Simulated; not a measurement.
# Tl3Pd3, r2SCAN: a self-consistent calculation at fixed positions

Program: an electronic-structure code (development build), plane waves with its own PAW datasets. The cell is a known structure type with other elements put in, at an estimated volume. It was generated, and needn't be a real material.

## Input

Lengths are in Å, energies in eV and positions fractional. Keys for the starting density, mixing and convergence are left out.

```yaml
crystal:
  lattice:
    - [2.775603, 4.807483, 0.0]
    - [-2.775603, 4.807483, 0.0]
    - [0.0, 0.0, 4.594477]
  atoms:
    - { symbol: Tl, position: [0.5, 0.5, 0.0] }
    - { symbol: Tl, position: [0.5, 0.0, 0.0] }
    - { symbol: Tl, position: [0.0, 0.5, 0.0] }
    - { symbol: Pd, position: [0.0, 0.0, 0.0] }
    - { symbol: Pd, position: [0.3333, 0.3334, 0.5] }
    - { symbol: Pd, position: [0.6666, 0.6667, 0.5] }
kpoints:
  mp_grid: { grid: [4, 4, 4], shift: [0.0, 0.0, 0.0] }
magnetization:
  spin_polarized: false
scf:
  occupations: { method: fermi_dirac, width: 0.023 }
  lower_state_search: "off"
hamiltonian:
  pseudopotentials: { kind: paw }
  xc: r2scan
basis:
  ecutwfc: 500
```

## Result

- Free energy: -55330.4154 eV per cell, -9221.7359 eV per atom (its zero depends on the PAW datasets)
- Energy extrapolated to zero smearing: -55330.4125 eV per cell
- Valence electrons: 93
- k-points at the start of the run: 21
- Spin: not polarised

Electrons near each atom are the smooth valence density's integral over a sphere (radii in Å: Tl 1.40, Pd 1.40). The spheres may overlap, only waves up to 11 Å⁻¹ are summed, and the values aren't ionic charges.

| Atom | Electrons |
|---|---|
| Tl 1 | 11.63 |
| Tl 2 | 11.63 |
| Tl 3 | 11.63 |
| Pd 4 | 17.31 |
| Pd 5 | 17.30 |
| Pd 6 | 17.30 |

Long-wave Fourier components of the smooth valence density, as its integral over the cell times exp(-iG·r), in electrons:

| h k l | d, Å | Re | Im |
|---|---|---|---|
| 0 1 0 | 4.808 | -9.83 | 0.00 |
| 1 0 0 | 4.808 | -9.83 | 0.00 |
| 1 1 0 | 4.808 | -9.82 | 0.00 |
| 0 0 1 | 4.595 | 14.0 | 0.00 |
| 0 1 1 | 3.321 | 17.5 | 0.00 |
| 0 1 -1 | 3.321 | 17.5 | 0.00 |
| 1 0 1 | 3.321 | 17.5 | 0.00 |
| 1 0 -1 | 3.321 | 17.5 | 0.00 |
| 1 1 1 | 3.321 | 17.5 | 0.00 |
| 1 1 -1 | 3.321 | 17.5 | 0.00 |
| 1 -1 0 | 2.776 | 26.6 | 0.01 |
| 1 2 0 | 2.776 | 26.6 | -0.01 |
| 2 1 0 | 2.776 | 26.6 | 0.01 |
| 0 2 0 | 2.404 | 15.6 | 0.01 |

This state isn't known to be the ground state.
